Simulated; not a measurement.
# CoN6C6H3, PBE: a self-consistent calculation at fixed positions

Program: an electronic-structure code (development build), plane waves with its own PAW datasets. The cell is strained, with displaced atoms. It was generated, and needn't be a real material.

## Input

Lengths are in Å, energies in eV and positions fractional. Keys for the starting density, mixing and convergence are left out.

```yaml
crystal:
  lattice:
    - [6.405021, -0.008184, 0.027474]
    - [-3.209598, 5.530659, -0.018966]
    - [0.024504, -0.005385, 5.753403]
  atoms:
    - { symbol: Co, position: [0.007918, 0.013799, 0.010042] }
    - { symbol: "N", position: [0.379846, 0.999342, 0.327082] }
    - { symbol: "N", position: [0.015285, 0.379744, 0.328836] }
    - { symbol: "N", position: [0.613689, 0.62214, 0.318691] }
    - { symbol: "N", position: [0.020612, 0.638548, 0.67246] }
    - { symbol: "N", position: [0.632096, 0.007137, 0.671601] }
    - { symbol: "N", position: [0.372384, 0.373255, 0.679218] }
    - { symbol: C, position: [0.253, 0.008992, 0.187374] }
    - { symbol: C, position: [0.016064, 0.25191, 0.186604] }
    - { symbol: C, position: [0.771753, 0.76335, 0.180222] }
    - { symbol: C, position: [0.994886, 0.763416, 0.798631] }
    - { symbol: C, position: [0.761604, 0.013695, 0.80681] }
    - { symbol: C, position: [0.245399, 0.244125, 0.801791] }
    - { symbol: H, position: [0.50177, 0.990599, 0.512472] }
    - { symbol: H, position: [0.997782, 0.498009, 0.499289] }
    - { symbol: H, position: [0.483677, 0.481595, 0.496638] }
kpoints:
  mp_grid: { grid: [3, 3, 3], shift: [0.0, 0.5, 0.5] }
magnetization:
  spin_polarized: false
scf:
  occupations: { method: fermi_dirac }
  lower_state_search: "off"
hamiltonian:
  pseudopotentials: { kind: paw }
  xc: pbe
basis:
  ecutwfc: 420
```

## Result

- Free energy: -8977.3425 eV per cell, -561.0839 eV per atom (its zero depends on the PAW datasets)
- Energy extrapolated to zero smearing: -8977.3425 eV per cell
- Valence electrons: 74
- k-points at the start of the run: 14
- Spin: not polarised

Electrons near each atom are the smooth valence density's integral over a sphere (radii in Å: Co 1.39, N 1.02, C 1.06, H 0.66). The spheres may overlap, only waves up to 11 Å⁻¹ are summed, and the values aren't ionic charges.

| Atom | Electrons |
|---|---|
| Co 1 | 18.32 |
| N 2 | 5.35 |
| N 3 | 5.42 |
| N 4 | 5.18 |
| N 5 | 5.42 |
| N 6 | 5.51 |
| N 7 | 5.62 |
| C 8 | 4.58 |
| C 9 | 4.72 |
| C 10 | 4.35 |
| C 11 | 4.63 |
| C 12 | 4.70 |
| C 13 | 4.96 |
| H 14 | 0.72 |
| H 15 | 0.70 |
| H 16 | 0.68 |

Long-wave Fourier components of the smooth valence density, as the integral over the cell of the density times exp(-iG·r), in electrons:

| h k l | d, Å | Re | Im |
|---|---|---|---|
| 0 0 1 | 5.753 | 8.09 | -0.75 |
| 1 -1 0 | 5.548 | 18.2 | 1.14 |
| 1 0 0 | 5.536 | 18.0 | -2.16 |
| 0 1 0 | 5.527 | 18.2 | -1.79 |
| 1 -1 1 | 4.010 | 19.3 | -0.81 |
| 1 0 1 | 4.002 | 17.9 | -0.52 |
| 0 1 -1 | 3.989 | 18.1 | -0.97 |
| 0 1 1 | 3.982 | 18.3 | -1.60 |
| 1 -1 -1 | 3.977 | 18.7 | 1.30 |
| 1 0 -1 | 3.976 | 18.6 | 0.28 |
| 2 -1 0 | 3.202 | -1.11 | 0.17 |
| 1 -2 0 | 3.197 | -2.50 | 1.44 |
| 1 1 0 | 3.190 | -1.59 | -0.21 |
| 0 0 2 | 2.877 | -7.22 | -2.39 |

This state isn't known to be the ground state. Spin polarisation was switched off, and a magnetic state may lie much lower.
